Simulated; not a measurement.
# YBi, PBE: a self-consistent calculation at fixed positions

Program: an electronic-structure code (development build), plane waves with its own PAW datasets. The cell is a known structure type with other elements put in, then strained and with its atoms displaced. It was generated, and needn't be a real material.

## Input

Lengths are in Å, energies in eV and positions fractional. Keys for the starting density, mixing and convergence are left out.

```yaml
crystal:
  lattice:
    - [-0.026019, 3.167016, 3.166285]
    - [3.132777, -0.001623, 3.141888]
    - [3.139584, 3.149426, -0.008429]
  atoms:
    - { symbol: "Y", position: [0.105003, 0.980439, 0.971591] }
    - { symbol: Bi, position: [0.550323, 0.480903, 0.491624] }
kpoints:
  mp_grid: { grid: [5, 5, 5], shift: [0.5, 0.0, 0.5] }
magnetization:
  spin_polarized: false
scf:
  occupations: { method: fermi_dirac }
  lower_state_search: "off"
hamiltonian:
  pseudopotentials: { kind: paw }
  xc: pbe
basis:
  ecutwfc: 420
```

## Result

- Free energy: -16246.9731 eV per cell, -8123.4865 eV per atom (its zero depends on the PAW datasets)
- Energy extrapolated to zero smearing: -16246.9691 eV per cell
- Valence electrons: 26
- k-points at the start of the run: 63
- Spin: not polarised

Electrons near each atom are the smooth valence density's integral over a sphere (radii in Å: Y 1.40, Bi 1.40). The spheres may overlap, only waves up to 11 Å⁻¹ are summed, and the values aren't ionic charges.

| Atom | Electrons |
|---|---|
| Y 1 | 8.82 |
| Bi 2 | 13.09 |

Long-wave Fourier components of the smooth valence density, as the integral over the cell of the density times exp(-iG·r), in electrons:

| h k l | d, Å | Re | Im |
|---|---|---|---|
| 1 0 0 | 3.670 | -4.14 | -0.92 |
| 0 0 1 | 3.643 | -3.34 | 0.63 |
| 0 1 0 | 3.632 | -3.22 | -0.37 |
| 1 1 1 | 3.630 | -3.54 | -0.86 |
| 1 0 1 | 3.159 | 12.9 | -4.72 |
| 1 1 0 | 3.158 | 12.9 | -4.43 |
| 0 1 1 | 3.149 | 13.4 | 3.05 |
| 1 0 -1 | 2.242 | 7.27 | -4.52 |
| 2 1 1 | 2.239 | 6.56 | -5.33 |
| 1 -1 0 | 2.237 | 7.26 | -4.70 |
| 0 1 -1 | 2.228 | 8.68 | 0.16 |
| 1 1 2 | 2.224 | 8.60 | -1.09 |
| 1 2 1 | 2.218 | 8.54 | -0.93 |
| 2 1 0 | 1.913 | -2.45 | -0.54 |

This state isn't known to be the ground state.
